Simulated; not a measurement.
# In3Ce, r2SCANh: a self-consistent calculation at fixed positions

Program: an electronic-structure code (development build), plane waves with its own PAW datasets. The cell is a known structure type with other elements put in, at an estimated volume. It was generated, and needn't be a real material.

## Input

Lengths are in Å, energies in eV and positions fractional. Keys for the starting density, mixing and convergence are left out.

```yaml
crystal:
  lattice:
    - [4.69217, 0.0, 0.0]
    - [0.0, 4.69217, 0.0]
    - [0.0, 0.0, 4.69217]
  atoms:
    - { symbol: In, position: [0.0, 0.5, 0.5] }
    - { symbol: In, position: [0.5, 0.0, 0.5] }
    - { symbol: In, position: [0.5, 0.5, 0.0] }
    - { symbol: Ce, position: [0.0, 0.0, 0.0], spin: 1.0 }
kpoints:
  mp_grid: { grid: [2, 2, 2], shift: [0, 0, 0] }
magnetization:
  spin_polarized: true
scf:
  occupations: { method: gaussian, width: 0.1585 }
hamiltonian:
  pseudopotentials: { kind: paw }
  xc: r2scanh
basis:
  ecutwfc: 500
```

## Result

The hybrid ran on the mesh above. Its free energy and density were then corrected to a 4×4×4 mesh, by adding the change that an r2SCAN run showed between the two meshes.

- Free energy: -23426.9363 eV per cell, -5856.7341 eV per atom (its zero depends on the PAW datasets)
- Valence electrons: 51
- Spin: collinear
- Total spin moment of the cell: about 1.4 μB

Electrons near each atom are the smooth valence density's integral over a sphere (radii in Å: In 1.40, Ce 1.40). The spheres may overlap, only waves up to 11 Å⁻¹ are summed, and the values aren't ionic charges. The spin moments are the program's own, from other spheres that don't overlap.

| Atom | Electrons | Spin moment, μB |
|---|---|---|
| In 1 | 11.48 | -0.01 |
| In 2 | 11.46 | 0.09 |
| In 3 | 11.48 | -0.01 |
| Ce 4 | 9.36 | 1.06 |

Long-wave Fourier components of the smooth valence density, as its integral over the cell times exp(-iG·r), in electrons:

| h k l | d, Å | Re | Im |
|---|---|---|---|
| 0 0 1 | 4.692 | -2.28 | 0.00 |
| 0 1 0 | 4.692 | -2.35 | 0.00 |
| 1 0 0 | 4.692 | -2.28 | 0.00 |
| 0 1 1 | 3.318 | -2.96 | 0.00 |
| 0 1 -1 | 3.318 | -2.96 | 0.00 |
| 1 0 1 | 3.318 | -2.98 | 0.00 |
| 1 0 -1 | 3.318 | -2.97 | 0.00 |
| 1 1 0 | 3.318 | -2.96 | 0.00 |
| 1 -1 0 | 3.318 | -2.96 | 0.00 |
| 1 1 1 | 2.709 | 24.3 | 0.00 |
| 1 1 -1 | 2.709 | 24.3 | 0.00 |
| 1 -1 1 | 2.709 | 24.3 | 0.00 |
| 1 -1 -1 | 2.709 | 24.3 | 0.00 |
| 0 0 2 | 2.346 | 20.2 | 0.00 |

This state isn't known to be the ground state. A hybrid can settle in a wrong state on a partly filled d or f shell, so these values are doubtful.
